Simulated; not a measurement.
# Ba3P3Na3, PBE: a self-consistent calculation at fixed positions

Program: an electronic-structure code (development build), plane waves with its own PAW datasets. The cell is strained, with displaced atoms. It was generated, and needn't be a real material.

## Input

Lengths are in Å, energies in eV and positions fractional. Keys for the starting density, mixing and convergence are left out.

```yaml
crystal:
  lattice:
    - [3.856512, 6.714984, 0.060501]
    - [-4.002001, 6.798982, 0.26222]
    - [-0.118796, 0.109729, 4.590027]
  atoms:
    - { symbol: Ba, position: [0.58654, 0.409428, 0.487861] }
    - { symbol: Ba, position: [0.419898, 0.994748, 0.515909] }
    - { symbol: Ba, position: [0.002454, 0.581566, 0.499402] }
    - { symbol: P, position: [0.33158, 0.329907, 0.010089] }
    - { symbol: P, position: [0.661501, 0.669275, 0.001289] }
    - { symbol: Na, position: [0.233184, 0.755156, 0.989375] }
    - { symbol: Na, position: [0.752285, 0.002009, 0.003088] }
    - { symbol: Na, position: [0.998527, 0.238682, 0.001792] }
    - { symbol: P, position: [0.0026, 0.992204, 0.495561] }
kpoints:
  mp_grid: { grid: [3, 3, 4], shift: [0.0, 0.5, 0.5] }
magnetization:
  spin_polarized: false
scf:
  occupations: { method: fermi_dirac }
  lower_state_search: "off"
hamiltonian:
  pseudopotentials: { kind: paw }
  xc: pbe
basis:
  ecutwfc: 420
```

## Result

- Free energy: -24581.9685 eV per cell, -2731.3298 eV per atom (its zero depends on the PAW datasets)
- Energy extrapolated to zero smearing: -24581.9684 eV per cell
- Valence electrons: 72
- k-points at the start of the run: 18
- Spin: not polarised

Electrons near each atom are the smooth valence density's integral over a sphere (radii in Å: Ba 1.40, P 1.39, Na 1.40). The spheres may overlap, only waves up to 11 Å⁻¹ are summed, and the values aren't ionic charges.

| Atom | Electrons |
|---|---|
| Ba 1 | 7.40 |
| Ba 2 | 7.41 |
| Ba 3 | 7.40 |
| P 4 | 4.41 |
| P 5 | 4.41 |
| Na 6 | 8.35 |
| Na 7 | 8.35 |
| Na 8 | 8.34 |
| P 9 | 4.37 |

Long-wave Fourier components of the smooth valence density, as the integral over the cell of the density times exp(-iG·r), in electrons:

| h k l | d, Å | Re | Im |
|---|---|---|---|
| 0 1 0 | 6.844 | 3.66 | 0.00 |
| 1 1 0 | 6.750 | 3.39 | 0.80 |
| 1 0 0 | 6.729 | 3.44 | 0.10 |
| 0 0 1 | 4.582 | 8.57 | 0.04 |
| 1 2 0 | 3.938 | -4.14 | 3.89 |
| 0 1 1 | 3.933 | 4.88 | 0.58 |
| 1 -1 0 | 3.925 | -4.52 | 4.20 |
| 1 1 1 | 3.876 | 6.17 | -0.01 |
| 2 1 0 | 3.871 | -2.59 | -4.39 |
| 1 0 -1 | 3.823 | 4.98 | 0.15 |
| 1 0 1 | 3.752 | 6.84 | -0.14 |
| 1 1 -1 | 3.711 | 5.45 | 0.54 |
| 0 1 -1 | 3.693 | 6.87 | -0.84 |
| 0 2 0 | 3.422 | 1.19 | 0.01 |

This state isn't known to be the ground state.
